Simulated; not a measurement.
# Ba2BiYO6, Hartree-Fock: a self-consistent calculation at fixed positions

Program: an electronic-structure code (development build), plane waves with its own PAW datasets. The cell matches entry 2002487 of the Crystallography Open Database, at 1.022 times its volume per atom.

## Input

Lengths are in Å, energies in eV and positions fractional. Keys for the starting density, mixing and convergence are left out.

```yaml
crystal:
  lattice:
    - [0.0, 4.315471, 4.315471]
    - [4.315471, 0.0, 4.315471]
    - [4.315471, 4.315471, 0.0]
  atoms:
    - { symbol: Ba, position: [0.25, 0.25, 0.25] }
    - { symbol: Ba, position: [0.75, 0.75, 0.75] }
    - { symbol: Bi, position: [0.0, 0.0, 0.0] }
    - { symbol: "Y", position: [0.5, 0.5, 0.5] }
    - { symbol: O, position: [0.754, 0.246, 0.246] }
    - { symbol: O, position: [0.246, 0.754, 0.246] }
    - { symbol: O, position: [0.246, 0.754, 0.754] }
    - { symbol: O, position: [0.754, 0.246, 0.754] }
    - { symbol: O, position: [0.246, 0.246, 0.754] }
    - { symbol: O, position: [0.754, 0.754, 0.246] }
kpoints:
  mp_grid: { grid: [2, 2, 2], shift: [0, 0, 0] }
magnetization:
  spin_polarized: false
scf:
  occupations: { method: gaussian, width: 0.1184 }
hamiltonian:
  pseudopotentials: { kind: paw }
  xc: hf
basis:
  ecutwfc: 420
```

## Result

The hybrid ran on the mesh above. Its free energy and density were then corrected to a 4×4×4 mesh, by adding the change that a PBE run showed between the two meshes.

- Free energy: -31195.6152 eV per cell, -3119.5615 eV per atom (its zero depends on the PAW datasets)
- Valence electrons: 82
- k-points at the start of the run: 3
- Spin: not polarised

Electrons near each atom are the smooth valence density's integral over a sphere (radii in Å: Ba 1.40, Bi 1.40, Y 1.40, O 0.95). The spheres may overlap, only waves up to 11 Å⁻¹ are summed, and the values aren't ionic charges.

| Atom | Electrons |
|---|---|
| Ba 1 | 7.26 |
| Ba 2 | 7.26 |
| Bi 3 | 12.85 |
| Y 4 | 9.06 |
| O 5 | 5.81 |
| O 6 | 5.81 |
| O 7 | 5.81 |
| O 8 | 5.81 |
| O 9 | 5.81 |
| O 10 | 5.81 |

Long-wave Fourier components of the smooth valence density, as its integral over the cell times exp(-iG·r), in electrons:

| h k l | d, Å | Re | Im |
|---|---|---|---|
| 0 0 1 | 4.983 | 4.13 | 0.00 |
| 0 1 0 | 4.983 | 4.13 | 0.00 |
| 1 0 0 | 4.983 | 4.13 | 0.00 |
| 1 1 1 | 4.983 | 4.13 | 0.00 |
| 0 1 1 | 4.316 | 17.3 | 0.00 |
| 1 0 1 | 4.316 | 17.3 | 0.00 |
| 1 1 0 | 4.316 | 17.3 | 0.00 |
| 0 1 -1 | 3.051 | 10.7 | 0.00 |
| 1 0 -1 | 3.051 | 10.7 | 0.00 |
| 1 1 2 | 3.051 | 10.7 | 0.00 |
| 1 2 1 | 3.051 | 10.7 | 0.00 |
| 1 -1 0 | 3.051 | 10.7 | 0.00 |
| 2 1 1 | 3.051 | 10.7 | 0.00 |
| 0 1 2 | 2.602 | 2.00 | 0.00 |

This state isn't known to be the ground state.
